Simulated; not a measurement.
# Si4Sc4, PBE: a self-consistent calculation at fixed positions

Program: an electronic-structure code (development build), plane waves with its own PAW datasets. The cell is a known structure type with other elements put in, at an estimated volume. It was generated, and needn't be a real material.

## Input

Lengths are in Å, energies in eV and positions fractional. Keys for the starting density, mixing and convergence are left out.

```yaml
crystal:
  lattice:
    - [7.506836, 0.0, 0.0]
    - [0.0, 3.69277, 0.0]
    - [0.0, 0.0, 5.454153]
  atoms:
    - { symbol: Si, position: [0.038, 0.25, 0.627] }
    - { symbol: Si, position: [0.462, 0.75, 0.127] }
    - { symbol: Si, position: [0.538, 0.25, 0.873] }
    - { symbol: Si, position: [0.962, 0.75, 0.373] }
    - { symbol: Sc, position: [0.1791, 0.25, 0.1169] }
    - { symbol: Sc, position: [0.3209, 0.75, 0.6169] }
    - { symbol: Sc, position: [0.6791, 0.25, 0.3831] }
    - { symbol: Sc, position: [0.8209, 0.75, 0.8831] }
kpoints:
  mp_grid: { grid: [3, 5, 4], shift: [0.5, 0.0, 0.5] }
magnetization:
  spin_polarized: false
scf:
  occupations: { method: fermi_dirac }
  lower_state_search: "off"
hamiltonian:
  pseudopotentials: { kind: paw }
  xc: pbe
basis:
  ecutwfc: 420
```

## Result

- Free energy: -11093.0276 eV per cell, -1386.6285 eV per atom (its zero depends on the PAW datasets)
- Energy extrapolated to zero smearing: -11092.9430 eV per cell
- Valence electrons: 60
- k-points at the start of the run: 12
- Spin: not polarised

Electrons near each atom are the smooth valence density's integral over a sphere (radii in Å: Si 1.40, Sc 1.40). The spheres may overlap, only waves up to 11 Å⁻¹ are summed, and the values aren't ionic charges.

| Atom | Electrons |
|---|---|
| Si 1 | 3.56 |
| Si 2 | 3.56 |
| Si 3 | 3.56 |
| Si 4 | 3.56 |
| Sc 5 | 9.54 |
| Sc 6 | 9.54 |
| Sc 7 | 9.54 |
| Sc 8 | 9.54 |

Long-wave Fourier components of the smooth valence density, as the integral over the cell of the density times exp(-iG·r), in electrons:

| h k l | d, Å | Re | Im |
|---|---|---|---|
| 1 0 1 | 4.412 | 4.42 | 0.00 |
| 1 0 -1 | 4.412 | 4.42 | 0.00 |
| 2 0 0 | 3.753 | -12.4 | 0.00 |
| 2 0 1 | 3.092 | -11.9 | 0.00 |
| 2 0 -1 | 3.092 | 11.9 | 0.00 |
| 0 1 1 | 3.058 | -13.8 | 0.00 |
| 0 1 -1 | 3.058 | 13.8 | 0.00 |
| 1 1 1 | 2.832 | -15.4 | 0.00 |
| 1 1 -1 | 2.832 | -15.4 | 0.00 |
| 1 -1 1 | 2.832 | 15.4 | 0.00 |
| 1 -1 -1 | 2.832 | 15.4 | 0.00 |
| 0 0 2 | 2.727 | 2.17 | 0.00 |
| 2 1 0 | 2.632 | -18.6 | 0.00 |
| 2 -1 0 | 2.632 | 18.6 | 0.00 |

This state isn't known to be the ground state.
